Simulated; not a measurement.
# Co2O2Br2, a composed functional: a self-consistent calculation at fixed positions

Program: an electronic-structure code (development build), plane waves with its own PAW datasets. The cell is a known structure type with other elements put in, at an estimated volume. It was generated, and needn't be a real material.

## Input

Lengths are in Å, energies in eV and positions fractional. Keys for the starting density, mixing and convergence are left out.

```yaml
crystal:
  lattice:
    - [3.75228732, 0.0, 0.0]
    - [0.0, 3.45503691, 0.0]
    - [0.0, 0.0, 8.45081967]
  atoms:
    - { symbol: Co, position: [0.25, 0.75, 0.1108], spin: 3.0 }
    - { symbol: Co, position: [0.75, 0.25, 0.8892], spin: -3.0 }
    - { symbol: O, position: [0.25, 0.25, 0.945] }
    - { symbol: O, position: [0.75, 0.75, 0.055] }
    - { symbol: Br, position: [0.25, 0.25, 0.328] }
    - { symbol: Br, position: [0.75, 0.75, 0.672] }
kpoints:
  mp_grid: { grid: [5, 5, 2], shift: [0, 0, 0] }
magnetization:
  spin_polarized: true
scf:
  occupations: { method: methfessel_paxton, width: 0.2194 }
hamiltonian:
  pseudopotentials: { kind: paw }
  xc: { preset: r2scan0, exx: 0.137 }
basis:
  ecutwfc: 500
```

## Result

- Free energy: -16982.0424 eV per cell, -2830.3404 eV per atom (its zero depends on the PAW datasets)
- Energy extrapolated to zero smearing: -16982.0424 eV per cell
- Valence electrons: 60
- k-points at the start of the run: 18
- Spin: collinear
- Total spin moment of the cell: about 0.0 μB

Electrons near each atom are the smooth valence density's integral over a sphere (radii in Å: Co 1.39, O 0.95, Br 1.40). The spheres may overlap, only waves up to 11 Å⁻¹ are summed, and the values aren't ionic charges. The spin moments are the program's own, from other spheres that don't overlap.

| Atom | Electrons | Spin moment, μB |
|---|---|---|
| Co 1 | 16.39 | 2.97 |
| Co 2 | 16.39 | -2.97 |
| O 3 | 5.71 | -0.20 |
| O 4 | 5.71 | 0.20 |
| Br 5 | 6.10 | 0.23 |
| Br 6 | 6.10 | -0.23 |

Long-wave Fourier components of the smooth valence density, as its integral over the cell times exp(-iG·r), in electrons:

| h k l | d, Å | Re | Im |
|---|---|---|---|
| 0 0 1 | 8.451 | 29.7 | 0.00 |
| 0 0 2 | 4.225 | 7.93 | 0.00 |
| 1 0 1 | 3.429 | -19.7 | 0.00 |
| 1 0 -1 | 3.429 | 19.7 | 0.00 |
| 0 1 1 | 3.198 | 13.7 | 0.00 |
| 0 1 -1 | 3.198 | -13.7 | 0.00 |
| 0 0 3 | 2.817 | -2.40 | 0.00 |
| 1 0 2 | 2.806 | -13.9 | 0.00 |
| 1 0 -2 | 2.806 | 13.9 | 0.00 |
| 0 1 2 | 2.675 | 31.6 | 0.00 |
| 0 1 -2 | 2.675 | -31.6 | 0.00 |
| 1 1 0 | 2.542 | 10.6 | 0.00 |
| 1 -1 0 | 2.542 | -10.6 | 0.00 |
| 1 1 1 | 2.434 | 11.2 | 0.00 |

This state isn't known to be the ground state. A hybrid can settle in a wrong state on a partly filled d or f shell, so these values are doubtful.
